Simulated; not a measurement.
# Ge8O16, LDA +U: a self-consistent calculation at fixed positions

Program: an electronic-structure code (development build), plane waves with its own PAW datasets. The cell is a crystal's, with a point defect. It was generated, and needn't be a real material.

## Input

Lengths are in Å, energies in eV and positions fractional. Keys for the starting density, mixing and convergence are left out.

```yaml
crystal:
  lattice:
    - [4.44737148, 4.44737148, 0.0]
    - [-4.44737148, 4.44737148, 0.0]
    - [0.0, 0.0, 5.87053035]
  atoms:
    - { symbol: Ge, position: [0.0, 0.00774568, 0.009879694] }
    - { symbol: Ge, position: [0.0, 0.00774568, 0.490120306] }
    - { symbol: Ge, position: [0.5, 0.5, 0.0] }
    - { symbol: Ge, position: [0.5, 0.5, 0.5] }
    - { symbol: Ge, position: [0.5, 0.0, 0.25] }
    - { symbol: Ge, position: [0.5, 0.0, 0.75] }
    - { symbol: Ge, position: [0.0, 0.5, 0.25] }
    - { symbol: Ge, position: [0.0, 0.487957079, 0.75] }
    - { symbol: O, position: [0.304, 0.0, 0.0] }
    - { symbol: O, position: [0.304, 0.0, 0.5] }
    - { symbol: O, position: [0.804, 0.5, 0.0] }
    - { symbol: O, position: [0.804, 0.5, 0.5] }
    - { symbol: O, position: [0.696, 0.0, 0.0] }
    - { symbol: O, position: [0.696, 0.0, 0.5] }
    - { symbol: O, position: [0.196, 0.5, 0.0] }
    - { symbol: O, position: [0.196, 0.5, 0.5] }
    - { symbol: O, position: [0.5, 0.696, 0.25] }
    - { symbol: O, position: [0.5, 0.696, 0.75] }
    - { symbol: O, position: [0.0, 0.196, 0.25] }
    - { symbol: O, position: [0.0, 0.196, 0.75] }
    - { symbol: O, position: [0.5, 0.304, 0.25] }
    - { symbol: O, position: [0.5, 0.304, 0.75] }
    - { symbol: O, position: [0.0, 0.804, 0.25] }
    - { symbol: O, position: [0.0, 0.804, 0.75], spin: 1.0 }
kpoints:
  mp_grid: { grid: [3, 3, 3], shift: [0.5, 0.5, 0.5] }
magnetization:
  spin_polarized: true
scf:
  occupations: { method: fermi_dirac }
hamiltonian:
  pseudopotentials: { kind: paw }
  xc: lda
  hubbard:
    projectors: all-electron-ortho-atomic
    sites: [{ species: O, l: p, u_eff: 7.35 }]
basis:
  ecutwfc: 420
total_charge: 1
```

## Result

- Free energy: -42574.0123 eV per cell, -1773.9172 eV per atom (its zero depends on the PAW datasets)
- Energy extrapolated to zero smearing: -42574.0123 eV per cell
- Valence electrons: 207
- k-points at the start of the run: 8
- Spin: collinear

Electrons near each atom are the smooth valence density's integral over a sphere (radii in Å: Ge 1.40, O 0.95). The spheres may overlap, only waves up to 11 Å⁻¹ are summed, and the values aren't ionic charges. The spin moments are the program's own, from other spheres that don't overlap.

| Atom | Electrons | Spin moment, μB |
|---|---|---|
| Ge 1 | 14.08 | 0.00 |
| Ge 2 | 14.08 | 0.00 |
| Ge 3 | 14.03 | 0.00 |
| Ge 4 | 14.03 | 0.00 |
| Ge 5 | 14.01 | 0.00 |
| Ge 6 | 14.03 | 0.00 |
| Ge 7 | 14.02 | 0.00 |
| Ge 8 | 14.08 | 0.00 |
| O 9 | 5.82 | 0.01 |
| O 10 | 5.82 | 0.01 |
| O 11 | 5.82 | 0.01 |
| O 12 | 5.82 | 0.01 |
| O 13 | 5.82 | 0.01 |
| O 14 | 5.82 | 0.01 |
| O 15 | 5.82 | 0.01 |
| O 16 | 5.82 | 0.01 |
| O 17 | 5.82 | 0.00 |
| O 18 | 5.82 | 0.00 |
| O 19 | 5.88 | 0.00 |
| O 20 | 5.84 | 0.00 |
| O 21 | 5.82 | 0.00 |
| O 22 | 5.82 | 0.00 |
| O 23 | 5.82 | -0.01 |
| O 24 | 5.51 | 0.82 |

Long-wave Fourier components of the smooth valence density, as its integral over the cell times exp(-iG·r), in electrons:

| h k l | d, Å | Re | Im |
|---|---|---|---|
| 0 1 0 | 6.290 | -0.12 | -2.32 |
| 1 0 0 | 6.290 | -0.29 | 0.00 |
| 0 0 1 | 5.870 | 0.00 | -1.75 |
| 1 1 0 | 4.447 | -0.08 | -2.15 |
| 1 -1 0 | 4.447 | -0.08 | 2.15 |
| 0 1 1 | 4.292 | 1.09 | -1.44 |
| 0 1 -1 | 4.292 | -1.09 | 1.44 |
| 1 0 1 | 4.292 | 0.00 | -1.64 |
| 1 0 -1 | 4.292 | 0.00 | 1.64 |
| 1 1 1 | 3.545 | 0.97 | -1.34 |
| 1 1 -1 | 3.545 | -0.97 | 1.34 |
| 1 -1 1 | 3.545 | -0.97 | -1.34 |
| 1 -1 -1 | 3.545 | 0.97 | 1.34 |
| 0 2 0 | 3.145 | 84.9 | -0.64 |

This state isn't known to be the ground state.
